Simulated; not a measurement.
# N2Co4, a composed functional: a self-consistent calculation at fixed positions

Program: an electronic-structure code (development build), plane waves with its own PAW datasets. The cell is a known structure type with other elements put in, at an estimated volume. It was generated, and needn't be a real material.

## Input

Lengths are in Å, energies in eV and positions fractional. Keys for the starting density, mixing and convergence are left out.

```yaml
crystal:
  lattice:
    - [2.597449, 0.0, 0.0]
    - [0.0, 4.49836, 0.0]
    - [0.0, 0.0, 4.15046]
  atoms:
    - { symbol: "N", position: [0.0, 0.0, 0.0] }
    - { symbol: "N", position: [0.5, 0.5, 0.5] }
    - { symbol: Co, position: [0.0, 0.351, 0.242], spin: 3.0 }
    - { symbol: Co, position: [0.5, 0.149, 0.742], spin: -3.0 }
    - { symbol: Co, position: [0.0, 0.649, 0.758], spin: 3.0 }
    - { symbol: Co, position: [0.5, 0.851, 0.258], spin: -3.0 }
kpoints:
  mp_grid: { grid: [7, 4, 4], shift: [0, 0, 0] }
magnetization:
  spin_polarized: true
scf:
  occupations: { method: fermi_dirac }
hamiltonian:
  pseudopotentials: { kind: paw }
  xc: { exchange: pbe, correlation: pbe, exx: { coeff: 0.172 } }
basis:
  ecutwfc: 420
```

## Result

- Free energy: -21263.8756 eV per cell, -3543.9793 eV per atom (its zero depends on the PAW datasets)
- Energy extrapolated to zero smearing: -21263.8623 eV per cell
- Valence electrons: 78
- k-points at the start of the run: 40
- Spin: collinear
- Total spin moment of the cell: about -0.4 μB

Electrons near each atom are the smooth valence density's integral over a sphere (radii in Å: N 1.02, Co 1.39). The spheres may overlap, only waves up to 11 Å⁻¹ are summed, and the values aren't ionic charges. The spin moments are the program's own, from other spheres that don't overlap.

| Atom | Electrons | Spin moment, μB |
|---|---|---|
| N 1 | 5.42 | 0.00 |
| N 2 | 5.42 | 0.02 |
| Co 3 | 18.21 | 0.31 |
| Co 4 | 18.19 | -0.76 |
| Co 5 | 18.22 | 0.38 |
| Co 6 | 18.21 | -0.36 |

Long-wave Fourier components of the smooth valence density, as its integral over the cell times exp(-iG·r), in electrons:

| h k l | d, Å | Re | Im |
|---|---|---|---|
| 0 1 1 | 3.050 | 5.04 | 0.00 |
| 0 1 -1 | 3.050 | 5.07 | 0.01 |
| 1 0 0 | 2.597 | 0.03 | 0.00 |
| 1 1 0 | 2.249 | -20.1 | -0.01 |
| 1 -1 0 | 2.249 | -20.1 | 0.01 |
| 0 2 0 | 2.249 | -7.58 | -0.01 |
| 1 0 1 | 2.202 | 6.83 | 0.02 |
| 1 0 -1 | 2.202 | 6.83 | -0.02 |
| 0 0 2 | 2.075 | -35.1 | 0.00 |
| 1 1 1 | 1.978 | -30.6 | 0.01 |
| 1 1 -1 | 1.978 | 30.6 | -0.01 |
| 1 -1 1 | 1.978 | 30.6 | 0.01 |
| 1 -1 -1 | 1.978 | -30.6 | -0.01 |
| 0 2 1 | 1.978 | 36.3 | -0.01 |

This state isn't known to be the ground state.
